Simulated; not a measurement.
# Cs2BrF6Na, r2SCAN: a self-consistent calculation at fixed positions

Program: an electronic-structure code (development build), plane waves with its own PAW datasets. The cell is a known structure type with other elements put in, then strained and with its atoms displaced. It was generated, and needn't be a real material.

## Input

Lengths are in Å, energies in eV and positions fractional. Keys for the starting density, mixing and convergence are left out.

```yaml
crystal:
  lattice:
    - [0.063491, 4.61152, 4.642874]
    - [4.60277, 0.075958, 4.630406]
    - [4.645886, 4.642168, 0.032843]
  atoms:
    - { symbol: Cs, position: [0.248821, 0.261468, 0.246629] }
    - { symbol: Cs, position: [0.756894, 0.740256, 0.744783] }
    - { symbol: Br, position: [0.985532, 0.985938, 0.032974] }
    - { symbol: F, position: [0.771461, 0.220256, 0.234795] }
    - { symbol: F, position: [0.237393, 0.772046, 0.210589] }
    - { symbol: F, position: [0.222928, 0.773476, 0.772267] }
    - { symbol: F, position: [0.782581, 0.215294, 0.773089] }
    - { symbol: F, position: [0.223427, 0.228355, 0.763383] }
    - { symbol: F, position: [0.770612, 0.777056, 0.220257] }
    - { symbol: Na, position: [0.498707, 0.507194, 0.501488] }
kpoints:
  mp_grid: { grid: [4, 4, 4], shift: [0.5, 0.0, 0.5] }
magnetization:
  spin_polarized: false
scf:
  occupations: { method: fermi_dirac, width: 0.0678 }
  lower_state_search: "off"
hamiltonian:
  pseudopotentials: { kind: paw }
  xc: r2scan
basis:
  ecutwfc: 500
```

## Result

- Free energy: -20512.6133 eV per cell, -2051.2613 eV per atom (its zero depends on the PAW datasets)
- Energy extrapolated to zero smearing: -20512.5331 eV per cell
- Valence electrons: 76
- k-points at the start of the run: 32
- Spin: not polarised

Electrons near each atom are the smooth valence density's integral over a sphere (radii in Å: Cs 1.40, Br 1.40, F 0.96, Na 1.40). The spheres may overlap, only waves up to 11 Å⁻¹ are summed, and the values aren't ionic charges.

| Atom | Electrons |
|---|---|
| Cs 1 | 6.68 |
| Cs 2 | 6.68 |
| Br 3 | 6.19 |
| F 4 | 6.68 |
| F 5 | 6.68 |
| F 6 | 6.66 |
| F 7 | 6.66 |
| F 8 | 6.66 |
| F 9 | 6.69 |
| Na 10 | 8.18 |

Long-wave Fourier components of the smooth valence density, as its integral over the cell times exp(-iG·r), in electrons:

| h k l | d, Å | Re | Im |
|---|---|---|---|
| 1 1 1 | 5.379 | 3.70 | 0.45 |
| 0 0 1 | 5.328 | 2.77 | -0.53 |
| 1 0 0 | 5.280 | 3.14 | 0.23 |
| 0 1 0 | 5.261 | 2.75 | 0.81 |
| 1 1 0 | 4.620 | 14.4 | 0.90 |
| 0 1 1 | 4.592 | 14.4 | 0.49 |
| 1 0 1 | 4.588 | 14.7 | 0.38 |
| 1 1 2 | 3.284 | 6.34 | -0.42 |
| 2 1 1 | 3.271 | 6.53 | -0.22 |
| 1 2 1 | 3.264 | 6.25 | -0.46 |
| 1 0 -1 | 3.250 | 5.81 | -0.74 |
| 0 1 -1 | 3.240 | 6.26 | 1.70 |
| 1 -1 0 | 3.208 | 6.24 | 1.82 |
| 2 2 1 | 2.799 | -6.54 | 0.79 |

This state isn't known to be the ground state.
